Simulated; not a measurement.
# NiYb, a composed functional: a self-consistent calculation at fixed positions

Program: an electronic-structure code (development build), plane waves with its own PAW datasets. The cell is a known structure type with other elements put in, at an estimated volume. It was generated, and needn't be a real material.

## Input

Lengths are in Å, energies in eV and positions fractional. Keys for the starting density, mixing and convergence are left out.

```yaml
crystal:
  lattice:
    - [3.366536, 0.0, 0.0]
    - [0.0, 3.366536, 0.0]
    - [0.0, 0.0, 3.366536]
  atoms:
    - { symbol: Ni, position: [0.0, 0.0, 0.0] }
    - { symbol: Yb, position: [0.5, 0.5, 0.5] }
kpoints:
  mp_grid: { grid: [3, 3, 3], shift: [0, 0, 0] }
magnetization:
  spin_polarized: false
scf:
  occupations: { method: fermi_dirac }
hamiltonian:
  pseudopotentials: { kind: paw }
  xc:
    exchange: pbe
    correlation: pbe
    exx: { coeff: 0.197, omega: 0.133 }
basis:
  ecutwfc: 420
```

## Result

The hybrid ran on the mesh above. Its free energy and density were then corrected to a 5×5×5 mesh, by adding the change that a PBE run showed between the two meshes.

- Free energy: -19632.3354 eV per cell, -9816.1677 eV per atom (its zero depends on the PAW datasets)
- Valence electrons: 42
- k-points at the start of the run: 4
- Spin: not polarised

Electrons near each atom are the smooth valence density's integral over a sphere (radii in Å: Ni 1.38, Yb 1.40). The spheres may overlap, only waves up to 11 Å⁻¹ are summed, and the values aren't ionic charges.

| Atom | Electrons |
|---|---|
| Ni 1 | 17.51 |
| Yb 2 | 22.19 |

Long-wave Fourier components of the smooth valence density, as the integral over the cell of the density times exp(-iG·r), in electrons:

| h k l | d, Å | Re | Im |
|---|---|---|---|
| 0 0 1 | 3.366 | -3.13 | 0.00 |
| 0 1 0 | 3.366 | -3.13 | 0.00 |
| 1 0 0 | 3.366 | -3.13 | 0.00 |
| 0 1 1 | 2.381 | 26.1 | 0.00 |
| 0 1 -1 | 2.381 | 26.1 | 0.00 |
| 1 0 1 | 2.381 | 26.1 | 0.00 |
| 1 0 -1 | 2.381 | 26.1 | 0.00 |
| 1 1 0 | 2.381 | 26.1 | 0.00 |
| 1 -1 0 | 2.381 | 26.1 | 0.00 |
| 1 1 1 | 1.944 | -1.39 | 0.00 |
| 1 1 -1 | 1.944 | -1.39 | 0.00 |
| 1 -1 1 | 1.944 | -1.39 | 0.00 |
| 1 -1 -1 | 1.944 | -1.39 | 0.00 |
| 0 0 2 | 1.683 | 18.6 | 0.00 |

This state isn't known to be the ground state. Spin polarisation was switched off, and a magnetic state may lie much lower.
